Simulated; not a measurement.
# Te4Mo2, r2SCAN with spin-orbit coupling: a self-consistent calculation at fixed positions

Program: an electronic-structure code (development build), plane waves with its own PAW datasets. The cell is a known structure type with other elements put in, at an estimated volume. It was generated, and needn't be a real material.

## Input

Lengths are in Å, energies in eV and positions fractional. Keys for the starting density, mixing and convergence are left out.

```yaml
crystal:
  lattice:
    - [4.258461, 0.0, 0.0]
    - [0.0, 4.258461, 0.0]
    - [0.0, 0.0, 8.592293]
  atoms:
    - { symbol: Te, position: [0.0, 0.0, 0.0] }
    - { symbol: Te, position: [0.5, 0.5, 0.0] }
    - { symbol: Te, position: [0.5, 0.0, 0.625] }
    - { symbol: Te, position: [0.0, 0.5, 0.375] }
    - { symbol: Mo, position: [0.5, 0.0, 0.26], spin: 2, spin_axis: [-0.50917, 0.62397, -0.5928] }
    - { symbol: Mo, position: [0.0, 0.5, 0.74], spin: 2, spin_axis: [-0.50917, 0.62397, -0.5928] }
kpoints:
  mp_grid: { grid: [4, 4, 2], shift: [0.0, 0.0, 0.0] }
magnetization:
  noncollinear: true
  spin_orbit: true
scf:
  occupations: { method: methfessel_paxton, width: 0.01 }
hamiltonian:
  pseudopotentials: { kind: paw_fr }
  xc: r2scan
basis:
  ecutwfc: 500
```

## Result

- Free energy: -37854.5823 eV per cell, -6309.0970 eV per atom (its zero depends on the PAW datasets)
- Energy extrapolated to zero smearing: -37854.5822 eV per cell
- Valence electrons: 92
- k-points at the start of the run: 20
- Spin: spinor wavefunctions
- Total spin moment of the cell: about (-3.0, 3.7, -3.5) μB

Electrons near each atom are the smooth valence density's integral over a sphere (radii in Å: Te 1.40, Mo 1.40). The spheres may overlap, only waves up to 11 Å⁻¹ are summed, and the values aren't ionic charges. The spin moments are the program's own, under a smooth weight round each atom that overlaps its neighbours', so an atom can show some of a neighbour's spin and they needn't add up to the total.

| Atom | Electrons | Spin moment (x, y, z), μB |
|---|---|---|
| Te 1 | 14.15 | 0.02, -0.03, 0.02 |
| Te 2 | 14.15 | 0.02, -0.03, 0.02 |
| Te 3 | 14.03 | 0.08, -0.09, 0.09 |
| Te 4 | 14.03 | 0.08, -0.09, 0.09 |
| Mo 5 | 12.22 | -1.18, 1.45, -1.38 |
| Mo 6 | 12.22 | -1.18, 1.45, -1.38 |

Long-wave Fourier components of the smooth valence density, as its integral over the cell times exp(-iG·r), in electrons:

| h k l | d, Å | Re | Im |
|---|---|---|---|
| 0 0 1 | 8.592 | 6.94 | 0.00 |
| 0 0 2 | 4.296 | 3.69 | 0.00 |
| 0 1 1 | 3.816 | 0.00 | -2.97 |
| 0 1 -1 | 3.816 | 0.00 | 2.97 |
| 1 0 1 | 3.816 | 0.00 | 2.97 |
| 1 0 -1 | 3.816 | 0.00 | -2.97 |
| 0 1 2 | 3.024 | 0.00 | -17.0 |
| 0 1 -2 | 3.024 | 0.00 | 17.0 |
| 1 0 2 | 3.024 | 0.00 | 17.0 |
| 1 0 -2 | 3.024 | 0.00 | -17.0 |
| 1 1 0 | 3.011 | -15.4 | 0.00 |
| 1 -1 0 | 3.011 | -15.4 | 0.00 |
| 0 0 3 | 2.864 | 33.4 | 0.00 |
| 1 1 1 | 2.842 | 31.4 | 0.00 |

This state isn't known to be the ground state.
